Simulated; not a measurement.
# Ca4Si6Pd2, PBE: a self-consistent calculation at fixed positions

Program: an electronic-structure code (development build), plane waves with its own PAW datasets. The cell is a known structure type with other elements put in, then strained and with its atoms displaced. It was generated, and needn't be a real material.

## Input

Lengths are in Å, energies in eV and positions fractional. Keys for the starting density, mixing and convergence are left out.

```yaml
crystal:
  lattice:
    - [-4.385217, 7.121126, -0.090957]
    - [4.196207, -0.163854, 4.318345]
    - [3.998472, 6.897668, -0.082565]
  atoms:
    - { symbol: Ca, position: [0.266511, 0.499106, 0.756229] }
    - { symbol: Ca, position: [0.732202, 0.489356, 0.295344] }
    - { symbol: Ca, position: [0.269309, 0.531638, 0.223235] }
    - { symbol: Ca, position: [0.78357, 0.519281, 0.750418] }
    - { symbol: Si, position: [0.834859, 0.035109, 0.354716] }
    - { symbol: Si, position: [0.19635, 0.984875, 0.663529] }
    - { symbol: Si, position: [0.674138, 0.005064, 0.160951] }
    - { symbol: Si, position: [0.344579, 0.042531, 0.796388] }
    - { symbol: Si, position: [0.126209, 0.975272, 0.198084] }
    - { symbol: Si, position: [0.899492, 0.092369, 0.771495] }
    - { symbol: Pd, position: [0.658897, 0.997894, 0.661146] }
    - { symbol: Pd, position: [0.347551, 0.0228, 0.343665] }
kpoints:
  mp_grid: { grid: [3, 4, 4], shift: [0.5, 0.5, 0.0] }
magnetization:
  spin_polarized: false
scf:
  occupations: { method: fermi_dirac }
  lower_state_search: "off"
hamiltonian:
  pseudopotentials: { kind: paw }
  xc: pbe
basis:
  ecutwfc: 420
```

## Result

- Free energy: -25032.8775 eV per cell, -2086.0731 eV per atom (its zero depends on the PAW datasets)
- Energy extrapolated to zero smearing: -25032.7919 eV per cell
- Valence electrons: 100
- k-points at the start of the run: 24
- Spin: not polarised

Electrons near each atom are the smooth valence density's integral over a sphere (radii in Å: Ca 1.40, Si 1.40, Pd 1.40). The spheres may overlap, only waves up to 11 Å⁻¹ are summed, and the values aren't ionic charges.

| Atom | Electrons |
|---|---|
| Ca 1 | 8.49 |
| Ca 2 | 8.52 |
| Ca 3 | 8.43 |
| Ca 4 | 8.43 |
| Si 5 | 3.96 |
| Si 6 | 4.06 |
| Si 7 | 3.32 |
| Si 8 | 3.72 |
| Si 9 | 3.31 |
| Si 10 | 3.28 |
| Pd 11 | 17.67 |
| Pd 12 | 17.55 |

Long-wave Fourier components of the smooth valence density, as its integral over the cell times exp(-iG·r), in electrons:

| h k l | d, Å | Re | Im |
|---|---|---|---|
| 1 0 1 | 7.000 | -9.05 | -1.10 |
| 1 -1 0 | 5.639 | -13.8 | -0.67 |
| 1 0 0 | 5.564 | -14.9 | -0.21 |
| 0 0 1 | 5.476 | -17.3 | 1.29 |
| 0 1 1 | 5.415 | -16.0 | 1.41 |
| 0 1 0 | 4.313 | 12.9 | -1.92 |
| 1 -1 -1 | 4.187 | 24.0 | 5.06 |
| 2 -1 1 | 3.790 | 26.9 | -2.06 |
| 2 0 1 | 3.725 | 19.6 | -1.51 |
| 1 -1 1 | 3.713 | -10.5 | 2.90 |
| 2 -1 0 | 3.682 | 8.17 | -2.62 |
| 1 0 2 | 3.647 | 18.4 | 0.38 |
| 1 1 1 | 3.633 | -6.31 | -1.03 |
| 1 1 2 | 3.591 | 25.9 | -2.19 |

This state isn't known to be the ground state.
